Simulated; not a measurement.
# DyClH3, r2SCAN: a self-consistent calculation at fixed positions

Program: an electronic-structure code (development build), plane waves with its own PAW datasets. The system is an isolated atom, molecule or cluster in a periodic box.

## Input

Lengths are in Å, energies in eV and positions fractional. Keys for the starting density, mixing and convergence are left out.

```yaml
crystal:
  lattice:
    - [14.499605, 0.0, 0.0]
    - [0.0, 14.499605, 0.0]
    - [0.0, 0.0, 14.499605]
  atoms:
    - { symbol: Dy, position: [0.5, 0.5, 0.5], spin: 5 }
    - { symbol: Cl, position: [0.684802207, 0.5, 0.5] }
    - { symbol: H, position: [0.5, 0.652676216, 0.5] }
    - { symbol: H, position: [0.347323784, 0.5, 0.5] }
    - { symbol: H, position: [0.5, 0.347323784, 0.5] }
kpoints:
  mp_grid: { grid: [1, 1, 1], shift: [0.0, 0.0, 0.0] }
magnetization:
  spin_polarized: true
scf:
  occupations: { method: fermi_dirac }
hamiltonian:
  pseudopotentials: { kind: paw }
  xc: r2scan
basis:
  ecutwfc: 500
```

## Result

- Free energy: -11748.0084 eV per cell, -2349.6017 eV per atom (its zero depends on the PAW datasets)
- Energy extrapolated to zero smearing: -11747.9990 eV per cell
- Valence electrons: 30
- k-points at the start of the run: 1 (the crystal's symmetry wasn't imposed)
- Spin: collinear
- Total spin moment of the cell: about 6.0 μB

Electrons near each atom are the smooth valence density's integral over a sphere (radii in Å: Dy 1.40, Cl 1.28, H 0.66). The spheres may overlap, only waves up to 11 Å⁻¹ are summed, and the values aren't ionic charges. The spin moments are the program's own, from other spheres that don't overlap.

| Atom | Electrons | Spin moment, μB |
|---|---|---|
| Dy 1 | 17.59 | 4.68 |
| Cl 2 | 6.16 | 0.06 |
| H 3 | 0.56 | 0.31 |
| H 4 | 0.57 | 0.26 |
| H 5 | 0.56 | 0.32 |

Long-wave Fourier components of the smooth valence density, as its integral over the cell times exp(-iG·r), in electrons:

| h k l | d, Å | Re | Im |
|---|---|---|---|
| 0 0 1 | 14.500 | -29.3 | 0.00 |
| 0 1 0 | 14.500 | -28.2 | 0.00 |
| 1 0 0 | 14.500 | -24.4 | 5.61 |
| 0 1 1 | 10.253 | 27.6 | 0.00 |
| 0 1 -1 | 10.253 | 27.6 | 0.00 |
| 1 0 1 | 10.253 | 23.9 | -5.41 |
| 1 0 -1 | 10.253 | 23.9 | -5.41 |
| 1 1 0 | 10.253 | 22.9 | -5.42 |
| 1 -1 0 | 10.253 | 22.9 | -5.41 |
| 1 1 1 | 8.371 | -22.4 | 5.23 |
| 1 1 -1 | 8.371 | -22.4 | 5.23 |
| 1 -1 1 | 8.371 | -22.4 | 5.22 |
| 1 -1 -1 | 8.371 | -22.4 | 5.22 |
| 0 0 2 | 7.250 | 27.4 | 0.00 |

This state isn't known to be the ground state.
